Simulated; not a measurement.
# Sn2Co4, r2SCAN: a self-consistent calculation at fixed positions

Program: an electronic-structure code (development build), plane waves with its own PAW datasets. The cell is a known structure type with other elements put in, at an estimated volume. It was generated, and needn't be a real material.

## Input

Lengths are in Å, energies in eV and positions fractional. Keys for the starting density, mixing and convergence are left out.

```yaml
crystal:
  lattice:
    - [4.176085, 0.0, 0.0]
    - [0.0, 3.514559, 0.0]
    - [-1.523971, 0.0, 7.453923]
  atoms:
    - { symbol: Sn, position: [0.41978, 0.25, 0.2847] }
    - { symbol: Sn, position: [0.58022, 0.75, 0.7153] }
    - { symbol: Co, position: [0.82881, 0.25, 0.02234] }
    - { symbol: Co, position: [0.17119, 0.75, 0.97766] }
    - { symbol: Co, position: [0.0391, 0.25, 0.6047] }
    - { symbol: Co, position: [0.9609, 0.75, 0.3953] }
kpoints:
  mp_grid: { grid: [5, 5, 3], shift: [0.0, 0.5, 0.5] }
magnetization:
  spin_polarized: false
scf:
  occupations: { method: fermi_dirac }
  lower_state_search: "off"
hamiltonian:
  pseudopotentials: { kind: paw }
  xc: r2scan
basis:
  ecutwfc: 500
```

## Result

- Free energy: -32597.6437 eV per cell, -5432.9406 eV per atom (its zero depends on the PAW datasets)
- Energy extrapolated to zero smearing: -32597.4063 eV per cell
- Valence electrons: 96
- k-points at the start of the run: 24
- Spin: not polarised

Electrons near each atom are the smooth valence density's integral over a sphere (radii in Å: Sn 1.40, Co 1.39). The spheres may overlap, only waves up to 11 Å⁻¹ are summed, and the values aren't ionic charges.

| Atom | Electrons |
|---|---|
| Sn 1 | 12.11 |
| Sn 2 | 12.11 |
| Co 3 | 16.39 |
| Co 4 | 16.39 |
| Co 5 | 16.45 |
| Co 6 | 16.45 |

Long-wave Fourier components of the smooth valence density, as its integral over the cell times exp(-iG·r), in electrons:

| h k l | d, Å | Re | Im |
|---|---|---|---|
| 0 0 1 | 7.454 | 0.96 | 0.00 |
| 1 0 0 | 4.091 | 23.7 | 0.00 |
| 1 0 -1 | 3.934 | -2.98 | 0.00 |
| 0 0 2 | 3.727 | 16.3 | 0.00 |
| 1 0 1 | 3.317 | -5.64 | 0.00 |
| 0 1 1 | 3.179 | -4.41 | 0.00 |
| 0 1 -1 | 3.179 | 4.41 | 0.00 |
| 1 0 -2 | 3.079 | 27.6 | 0.00 |
| 1 1 0 | 2.666 | 7.95 | 0.00 |
| 1 -1 0 | 2.666 | -7.95 | 0.00 |
| 1 1 -1 | 2.621 | 1.77 | 0.00 |
| 1 -1 -1 | 2.621 | -1.77 | 0.00 |
| 0 1 2 | 2.557 | -22.7 | 0.00 |
| 0 1 -2 | 2.557 | 22.7 | 0.00 |

This state isn't known to be the ground state.
